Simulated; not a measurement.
# Pb4F4Br4, PBE: a self-consistent calculation at fixed positions

Program: an electronic-structure code (development build), plane waves with its own PAW datasets. The cell is a crystal's, with a point defect. It was generated, and needn't be a real material.

## Input

Lengths are in Å, energies in eV and positions fractional. Keys for the starting density, mixing and convergence are left out.

```yaml
crystal:
  lattice:
    - [8.028198, 0.003461, 0.071142]
    - [0.001731, 4.215882, 0.044031]
    - [0.064589, 0.079951, 8.019667]
  atoms:
    - { symbol: Pb, position: [0.99788, 0.446178, 0.170341] }
    - { symbol: Pb, position: [0.522746, 0.490904, 0.144927] }
    - { symbol: F, position: [0.211096, 0.10207, 0.817305] }
    - { symbol: Pb, position: [0.729318, 0.041464, 0.801436] }
    - { symbol: Br, position: [0.969102, 0.52125, 0.676208] }
    - { symbol: Br, position: [0.481906, 0.474621, 0.635926] }
    - { symbol: Br, position: [0.255924, 0.984267, 0.347187] }
    - { symbol: Br, position: [0.769607, 0.982383, 0.339465] }
    - { symbol: F, position: [0.243034, 0.48153, 0.96629] }
    - { symbol: F, position: [0.739268, 0.530062, 0.995359] }
    - { symbol: Pb, position: [0.96954, 0.947616, 0.017573] }
    - { symbol: F, position: [0.515505, 0.969345, 0.007559] }
kpoints:
  mp_grid: { grid: [3, 4, 3], shift: [0.0, 0.0, 0.0] }
magnetization:
  spin_polarized: false
scf:
  occupations: { method: fermi_dirac }
hamiltonian:
  pseudopotentials: { kind: paw }
  xc: pbe
basis:
  ecutwfc: 420
```

## Result

- Free energy: -61988.1282 eV per cell, -5165.6773 eV per atom (its zero depends on the PAW datasets)
- Energy extrapolated to zero smearing: -61988.0524 eV per cell
- Valence electrons: 112
- k-points at the start of the run: 19
- Spin: not polarised

Electrons near each atom are the smooth valence density's integral over a sphere (radii in Å: Pb 1.40, F 0.96, Br 1.40). The spheres may overlap, only waves up to 11 Å⁻¹ are summed, and the values aren't ionic charges.

| Atom | Electrons |
|---|---|
| Pb 1 | 12.25 |
| Pb 2 | 11.89 |
| F 3 | 6.52 |
| Pb 4 | 11.92 |
| Br 5 | 6.00 |
| Br 6 | 5.92 |
| Br 7 | 5.96 |
| Br 8 | 6.06 |
| F 9 | 6.57 |
| F 10 | 6.76 |
| Pb 11 | 12.36 |
| F 12 | 6.69 |

Long-wave Fourier components of the smooth valence density, as the integral over the cell of the density times exp(-iG·r), in electrons:

| h k l | d, Å | Re | Im |
|---|---|---|---|
| 1 0 0 | 8.027 | 5.93 | 10.9 |
| 0 0 1 | 8.018 | 39.2 | -2.75 |
| 1 0 1 | 5.721 | 1.86 | 3.38 |
| 1 0 -1 | 5.625 | 6.15 | 6.46 |
| 0 1 0 | 4.215 | -1.28 | -4.39 |
| 2 0 0 | 4.014 | 6.19 | -2.65 |
| 0 0 2 | 4.009 | 1.40 | -6.44 |
| 0 1 1 | 3.763 | 1.52 | 11.7 |
| 1 1 0 | 3.733 | -0.30 | 4.14 |
| 1 -1 0 | 3.731 | 7.24 | 4.59 |
| 0 1 -1 | 3.700 | -5.66 | -11.1 |
| 2 0 1 | 3.614 | 9.27 | -21.8 |
| 1 0 2 | 3.611 | 1.19 | -0.35 |
| 2 0 -1 | 3.565 | 4.31 | 13.6 |

This state isn't known to be the ground state.
